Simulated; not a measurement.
# S6Ga4, PBE: a self-consistent calculation at fixed positions

Program: an electronic-structure code (development build), plane waves with its own PAW datasets. The cell is a known structure type with other elements put in, then strained and with its atoms displaced. It was generated, and needn't be a real material.

## Input

Lengths are in Å, energies in eV and positions fractional. Keys for the starting density, mixing and convergence are left out.

```yaml
crystal:
  lattice:
    - [0.110852, 6.44392, 0.062564]
    - [5.692596, -3.125768, -0.133515]
    - [3.831193, 0.00401, -6.216532]
  atoms:
    - { symbol: S, position: [0.791116, 0.332836, 0.00957] }
    - { symbol: S, position: [0.588325, 0.340195, 0.488149] }
    - { symbol: S, position: [0.082012, 0.007296, 0.022613] }
    - { symbol: S, position: [0.9027, 0.950923, 0.511679] }
    - { symbol: S, position: [0.43019, 0.632376, 0.009849] }
    - { symbol: S, position: [0.263572, 0.66564, 0.515776] }
    - { symbol: Ga, position: [0.459749, 0.068618, 0.874272] }
    - { symbol: Ga, position: [0.606419, 0.091713, 0.387601] }
    - { symbol: Ga, position: [0.139817, 0.434639, 0.871107] }
    - { symbol: Ga, position: [0.291623, 0.430867, 0.356539] }
kpoints:
  mp_grid: { grid: [4, 4, 3], shift: [0.5, 0.0, 0.0] }
magnetization:
  spin_polarized: false
scf:
  occupations: { method: fermi_dirac, width: 0.0167 }
  lower_state_search: "off"
hamiltonian:
  pseudopotentials: { kind: paw }
  xc: pbe
basis:
  ecutwfc: 420
```

## Result

- Free energy: -20548.6825 eV per cell, -2054.8682 eV per atom (its zero depends on the PAW datasets)
- Energy extrapolated to zero smearing: -20548.6825 eV per cell
- Valence electrons: 88
- k-points at the start of the run: 24
- Spin: not polarised

Electrons near each atom are the smooth valence density's integral over a sphere (radii in Å: S 1.32, Ga 1.40). The spheres may overlap, only waves up to 11 Å⁻¹ are summed, and the values aren't ionic charges.

| Atom | Electrons |
|---|---|
| S 1 | 5.44 |
| S 2 | 5.48 |
| S 3 | 5.24 |
| S 4 | 5.14 |
| S 5 | 5.44 |
| S 6 | 5.45 |
| Ga 7 | 11.90 |
| Ga 8 | 12.32 |
| Ga 9 | 12.62 |
| Ga 10 | 12.18 |

Long-wave Fourier components of the smooth valence density, as its integral over the cell times exp(-iG·r), in electrons:

| h k l | d, Å | Re | Im |
|---|---|---|---|
| 0 0 1 | 6.146 | 0.12 | -0.79 |
| 0 1 1 | 5.514 | -3.24 | 0.41 |
| 1 0 0 | 5.461 | -14.6 | -14.6 |
| 1 -1 0 | 5.266 | -13.6 | 13.8 |
| 0 1 0 | 4.837 | -1.67 | -18.8 |
| 1 0 1 | 4.830 | 11.4 | -1.21 |
| 1 -1 -1 | 4.803 | -7.55 | 4.90 |
| 0 1 2 | 3.628 | 21.1 | -0.70 |
| 1 0 -1 | 3.600 | 2.29 | -10.7 |
| 1 -1 1 | 3.498 | 0.03 | -8.15 |
| 1 1 1 | 3.342 | -0.71 | -28.8 |
| 1 -2 -1 | 3.244 | -0.35 | -23.3 |
| 2 -1 0 | 3.220 | 30.2 | -0.12 |
| 1 -1 -2 | 3.107 | 7.96 | 11.7 |

This state isn't known to be the ground state.
